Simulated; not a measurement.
# InCs2Cl6Na, a composed functional: a self-consistent calculation at fixed positions

Program: an electronic-structure code (development build), plane waves with its own PAW datasets. The cell is a slab in vacuum. It was generated, and needn't be a real material.

## Input

Lengths are in Å, energies in eV and positions fractional. Keys for the starting density, mixing and convergence are left out.

```yaml
crystal:
  lattice:
    - [7.558902, 0.0, 0.0]
    - [3.729256, 6.512548, 0.0]
    - [0.0, 0.0, 21.40313736]
  atoms:
    - { symbol: In, position: [0.553361, 0.542319, 0.39713804] }
    - { symbol: Cs, position: [0.53997, 0.527655, 0.60286196] }
    - { symbol: Cs, position: [0.885218, 0.897879, 0.4476208] }
    - { symbol: Cl, position: [0.031737, 0.551446, 0.58676151] }
    - { symbol: Cl, position: [0.516379, 0.017312, 0.57775566] }
    - { symbol: Cl, position: [0.386524, 0.853638, 0.4491901] }
    - { symbol: Cl, position: [0.894823, 0.368071, 0.44636007] }
    - { symbol: Cl, position: [0.365851, 0.349509, 0.43876734] }
    - { symbol: Cl, position: [0.037125, 0.057632, 0.60236006] }
    - { symbol: Na, position: [0.228343, 0.2132, 0.52099633] }
kpoints:
  mp_grid: { grid: [3, 3, 1], shift: [0.0, 0.5, 0.0] }
magnetization:
  spin_polarized: false
scf:
  occupations: { method: fermi_dirac, width: 0.0309 }
  lower_state_search: "off"
hamiltonian:
  pseudopotentials: { kind: paw }
  xc: { exchange: pbe, correlation: lyp }
efield:
  axis: 3
  dipole_correction: true
basis:
  ecutwfc: 420
```

## Result

- Free energy: -24911.1879 eV per cell, -2491.1188 eV per atom (its zero depends on the PAW datasets)
- Energy extrapolated to zero smearing: -24911.1552 eV per cell
- Valence electrons: 82
- k-points at the start of the run: 5
- Spin: not polarised

Electrons near each atom are the smooth valence density's integral over a sphere (radii in Å: In 1.40, Cs 1.40, Cl 1.28, Na 1.40). The spheres may overlap, only waves up to 11 Å⁻¹ are summed, and the values aren't ionic charges.

| Atom | Electrons |
|---|---|
| In 1 | 11.42 |
| Cs 2 | 6.65 |
| Cs 3 | 6.65 |
| Cl 4 | 6.08 |
| Cl 5 | 6.14 |
| Cl 6 | 6.23 |
| Cl 7 | 6.19 |
| Cl 8 | 6.17 |
| Cl 9 | 6.04 |
| Na 10 | 8.56 |

Long-wave Fourier components of the smooth valence density, as its integral over the cell times exp(-iG·r), in electrons:

| h k l | d, Å | Re | Im |
|---|---|---|---|
| 0 0 1 | 21.403 | -71.4 | -0.01 |
| 0 0 2 | 10.702 | 44.4 | 1.37 |
| 0 0 3 | 7.134 | -12.3 | -4.34 |
| 1 0 0 | 6.560 | -8.76 | -5.16 |
| 1 1 0 | 6.516 | 1.27 | -10.6 |
| 0 1 0 | 6.513 | -8.02 | -5.40 |
| 1 0 1 | 6.272 | 9.75 | 11.9 |
| 1 0 -1 | 6.272 | 3.57 | -0.56 |
| 1 1 1 | 6.233 | -0.20 | 3.44 |
| 1 1 -1 | 6.233 | 2.77 | 14.1 |
| 0 1 1 | 6.231 | 7.59 | 11.7 |
| 0 1 -1 | 6.231 | 3.41 | -0.19 |
| 1 0 2 | 5.593 | -6.61 | -16.4 |
| 1 0 -2 | 5.593 | 3.70 | 2.69 |

This state isn't known to be the ground state.
